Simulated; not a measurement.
# Ag2O10, a composed functional: a self-consistent calculation at fixed positions

Program: an electronic-structure code (development build), plane waves with its own PAW datasets. The cell is a known structure type with other elements put in, then strained and with its atoms displaced. It was generated, and needn't be a real material.

## Input

Lengths are in Å, energies in eV and positions fractional. Keys for the starting density, mixing and convergence are left out.

```yaml
crystal:
  lattice:
    - [-3.161811, 3.309852, 3.234697]
    - [3.163515, -3.301793, 3.228037]
    - [3.17117, 3.310701, -3.226359]
  atoms:
    - { symbol: Ag, position: [0.499913, 0.503614, 0.001953] }
    - { symbol: Ag, position: [0.001052, 0.498438, 0.50946] }
    - { symbol: O, position: [0.269859, 0.018112, 0.253565] }
    - { symbol: O, position: [0.723476, 0.97392, 0.749138] }
    - { symbol: O, position: [0.274228, 0.317096, 0.53731] }
    - { symbol: O, position: [0.268059, 0.72433, 0.954826] }
    - { symbol: O, position: [0.735129, 0.27458, 0.052204] }
    - { symbol: O, position: [0.730041, 0.684576, 0.45804] }
    - { symbol: O, position: [0.180475, 0.185311, 0.980102] }
    - { symbol: O, position: [0.708022, 0.198332, 0.510652] }
    - { symbol: O, position: [0.821837, 0.801048, 0.015996] }
    - { symbol: O, position: [0.295141, 0.804689, 0.487065] }
kpoints:
  mp_grid: { grid: [4, 4, 4], shift: [0.0, 0.0, 0.5] }
magnetization:
  spin_polarized: false
scf:
  occupations: { method: fermi_dirac }
  lower_state_search: "off"
hamiltonian:
  pseudopotentials: { kind: paw }
  xc: { exchange: r2scan, correlation: pbe }
basis:
  ecutwfc: 500
```

## Result

- Free energy: -20848.8207 eV per cell, -1737.4017 eV per atom (its zero depends on the PAW datasets)
- Energy extrapolated to zero smearing: -20848.6802 eV per cell
- Valence electrons: 98
- k-points at the start of the run: 32
- Spin: not polarised

Electrons near each atom are the smooth valence density's integral over a sphere (radii in Å: Ag 1.40, O 0.95). The spheres may overlap, only waves up to 11 Å⁻¹ are summed, and the values aren't ionic charges.

| Atom | Electrons |
|---|---|
| Ag 1 | 18.34 |
| Ag 2 | 18.44 |
| O 3 | 5.09 |
| O 4 | 5.08 |
| O 5 | 5.40 |
| O 6 | 5.43 |
| O 7 | 5.39 |
| O 8 | 5.40 |
| O 9 | 5.31 |
| O 10 | 5.35 |
| O 11 | 5.33 |
| O 12 | 5.31 |

Long-wave Fourier components of the smooth valence density, as its integral over the cell times exp(-iG·r), in electrons:

| h k l | d, Å | Re | Im |
|---|---|---|---|
| 1 0 0 | 4.630 | -2.35 | -0.10 |
| 0 1 -1 | 4.619 | 2.95 | 1.42 |
| 0 0 1 | 4.583 | -0.29 | 0.42 |
| 1 -1 0 | 4.571 | -0.15 | 0.16 |
| 0 1 0 | 4.525 | -19.5 | 0.58 |
| 1 0 -1 | 4.523 | -19.0 | -0.87 |
| 1 -1 1 | 3.310 | 17.3 | -0.76 |
| 1 1 -1 | 3.231 | 37.3 | 0.99 |
| 1 -1 -1 | 3.167 | 36.2 | 0.54 |
| 1 0 1 | 2.676 | -19.7 | 0.75 |
| 0 1 -2 | 2.671 | -21.1 | -1.70 |
| 2 -1 0 | 2.671 | -20.5 | -0.45 |
| 1 -2 1 | 2.667 | -20.8 | 0.84 |
| 1 1 0 | 2.644 | 0.15 | -0.61 |

This state isn't known to be the ground state.
